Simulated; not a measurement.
# Ag4Sb4S8, r2SCAN: a self-consistent calculation at fixed positions

Program: an electronic-structure code (development build), plane waves with its own PAW datasets. The cell is a known structure type with other elements put in, at an estimated volume. It was generated, and needn't be a real material.

## Input

Lengths are in Å, energies in eV and positions fractional. Keys for the starting density, mixing and convergence are left out.

```yaml
crystal:
  lattice:
    - [6.127644, 0.0, 0.0]
    - [0.0, 3.864957, 0.0]
    - [0.0, 0.0, 14.759091]
  atoms:
    - { symbol: Ag, position: [0.7478, 0.75, 0.1724] }
    - { symbol: Ag, position: [0.7522, 0.25, 0.6724] }
    - { symbol: Ag, position: [0.2478, 0.75, 0.3276] }
    - { symbol: Ag, position: [0.2522, 0.25, 0.8276] }
    - { symbol: Sb, position: [0.226, 0.25, 0.06333] }
    - { symbol: Sb, position: [0.274, 0.75, 0.56333] }
    - { symbol: Sb, position: [0.726, 0.25, 0.43667] }
    - { symbol: Sb, position: [0.774, 0.75, 0.93667] }
    - { symbol: S, position: [0.6221, 0.25, 0.095] }
    - { symbol: S, position: [0.8779, 0.75, 0.595] }
    - { symbol: S, position: [0.1221, 0.25, 0.405] }
    - { symbol: S, position: [0.3779, 0.75, 0.905] }
    - { symbol: S, position: [0.1294, 0.75, 0.1756] }
    - { symbol: S, position: [0.3706, 0.25, 0.6756] }
    - { symbol: S, position: [0.6294, 0.75, 0.3244] }
    - { symbol: S, position: [0.8706, 0.25, 0.8244] }
kpoints:
  mp_grid: { grid: [3, 5, 2], shift: [0.5, 0.0, 0.0] }
magnetization:
  spin_polarized: false
scf:
  occupations: { method: fermi_dirac }
  lower_state_search: "off"
hamiltonian:
  pseudopotentials: { kind: paw }
  xc: r2scan
basis:
  ecutwfc: 500
```

## Result

- Free energy: -63660.7366 eV per cell, -3978.7960 eV per atom (its zero depends on the PAW datasets)
- Energy extrapolated to zero smearing: -63660.7345 eV per cell
- Valence electrons: 184
- k-points at the start of the run: 12
- Spin: not polarised

Electrons near each atom are the smooth valence density's integral over a sphere (radii in Å: Ag 1.40, Sb 1.40, S 1.32). The spheres may overlap, only waves up to 11 Å⁻¹ are summed, and the values aren't ionic charges.

| Atom | Electrons |
|---|---|
| Ag 1 | 18.40 |
| Ag 2 | 18.40 |
| Ag 3 | 18.40 |
| Ag 4 | 18.40 |
| Sb 5 | 12.92 |
| Sb 6 | 12.92 |
| Sb 7 | 12.92 |
| Sb 8 | 12.92 |
| S 9 | 5.47 |
| S 10 | 5.47 |
| S 11 | 5.47 |
| S 12 | 5.47 |
| S 13 | 5.48 |
| S 14 | 5.48 |
| S 15 | 5.48 |
| S 16 | 5.48 |

Long-wave Fourier components of the smooth valence density, as the integral over the cell of the density times exp(-iG·r), in electrons:

| h k l | d, Å | Re | Im |
|---|---|---|---|
| 0 0 2 | 7.380 | -6.77 | 0.00 |
| 1 0 1 | 5.659 | 0.92 | 0.00 |
| 1 0 -1 | 5.659 | 0.92 | 0.00 |
| 1 0 2 | 4.714 | 21.0 | 0.00 |
| 1 0 -2 | 4.714 | -21.0 | 0.00 |
| 1 0 3 | 3.836 | -4.25 | 0.00 |
| 1 0 -3 | 3.836 | -4.25 | 0.00 |
| 0 1 1 | 3.739 | 39.8 | 0.00 |
| 0 1 -1 | 3.739 | -39.8 | 0.00 |
| 0 0 4 | 3.690 | -36.2 | 0.00 |
| 1 1 1 | 3.192 | -47.9 | 0.00 |
| 1 1 -1 | 3.192 | -47.9 | 0.00 |
| 1 -1 1 | 3.192 | 47.9 | 0.00 |
| 1 -1 -1 | 3.192 | 47.9 | 0.00 |

This state isn't known to be the ground state.
